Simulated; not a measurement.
# Mo8, PBE: a self-consistent calculation at fixed positions

Program: an electronic-structure code (development build), plane waves with its own PAW datasets. The cell is strained, with displaced atoms. It was generated, and needn't be a real material.

## Input

Lengths are in Å, energies in eV and positions fractional. Keys for the starting density, mixing and convergence are left out.

```yaml
crystal:
  lattice:
    - [1.584055, 4.718852, 1.553905]
    - [4.725997, -1.579485, 1.599676]
    - [1.563104, -1.544189, -4.727049]
  atoms:
    - { symbol: Mo, position: [0.017519, 0.005245, 0.016301] }
    - { symbol: Mo, position: [0.508395, 0.995368, 0.513619] }
    - { symbol: Mo, position: [0.260851, 0.507538, 0.256033] }
    - { symbol: Mo, position: [0.747512, 0.498642, 0.768839] }
    - { symbol: Mo, position: [0.387135, 0.257224, 0.874645] }
    - { symbol: Mo, position: [0.883566, 0.251837, 0.372341] }
    - { symbol: Mo, position: [0.12263, 0.779121, 0.619171] }
    - { symbol: Mo, position: [0.623517, 0.750837, 0.117636] }
kpoints:
  mp_grid: { grid: [4, 4, 4], shift: [0.0, 0.5, 0.0] }
magnetization:
  spin_polarized: false
scf:
  occupations: { method: methfessel_paxton, width: 0.0807 }
  lower_state_search: "off"
hamiltonian:
  pseudopotentials: { kind: paw }
  xc: pbe
basis:
  ecutwfc: 420
```

## Result

- Free energy: -39647.7764 eV per cell, -4955.9720 eV per atom (its zero depends on the PAW datasets)
- Energy extrapolated to zero smearing: -39647.7761 eV per cell
- Valence electrons: 112
- k-points at the start of the run: 32
- Spin: not polarised

Electrons near each atom are the smooth valence density's integral over a sphere (radii in Å: Mo 1.40). The spheres may overlap, only waves up to 11 Å⁻¹ are summed, and the values aren't ionic charges.

| Atom | Electrons |
|---|---|
| Mo 1 | 12.87 |
| Mo 2 | 12.86 |
| Mo 3 | 12.83 |
| Mo 4 | 12.88 |
| Mo 5 | 12.87 |
| Mo 6 | 12.87 |
| Mo 7 | 12.86 |
| Mo 8 | 12.88 |

Long-wave Fourier components of the smooth valence density, as its integral over the cell times exp(-iG·r), in electrons:

| h k l | d, Å | Re | Im |
|---|---|---|---|
| 0 1 0 | 5.160 | 1.48 | 0.22 |
| 0 0 1 | 4.617 | 1.03 | -0.28 |
| 1 0 0 | 4.615 | -1.07 | -0.37 |
| 1 0 -1 | 4.435 | -0.04 | 3.56 |
| 1 1 0 | 3.719 | 2.69 | -2.08 |
| 0 1 1 | 3.707 | -1.81 | 0.27 |
| 1 1 -1 | 3.373 | -0.26 | -0.28 |
| 1 -1 -1 | 3.354 | -1.86 | -1.08 |
| 0 1 -1 | 3.224 | -2.35 | -1.18 |
| 1 -1 0 | 3.216 | 1.51 | -0.86 |
| 1 0 1 | 2.703 | -1.66 | -0.96 |
| 1 0 -2 | 2.595 | 1.47 | 0.14 |
| 2 0 -1 | 2.593 | -1.64 | -0.94 |
| 0 2 0 | 2.580 | 0.41 | 2.56 |

This state isn't known to be the ground state.
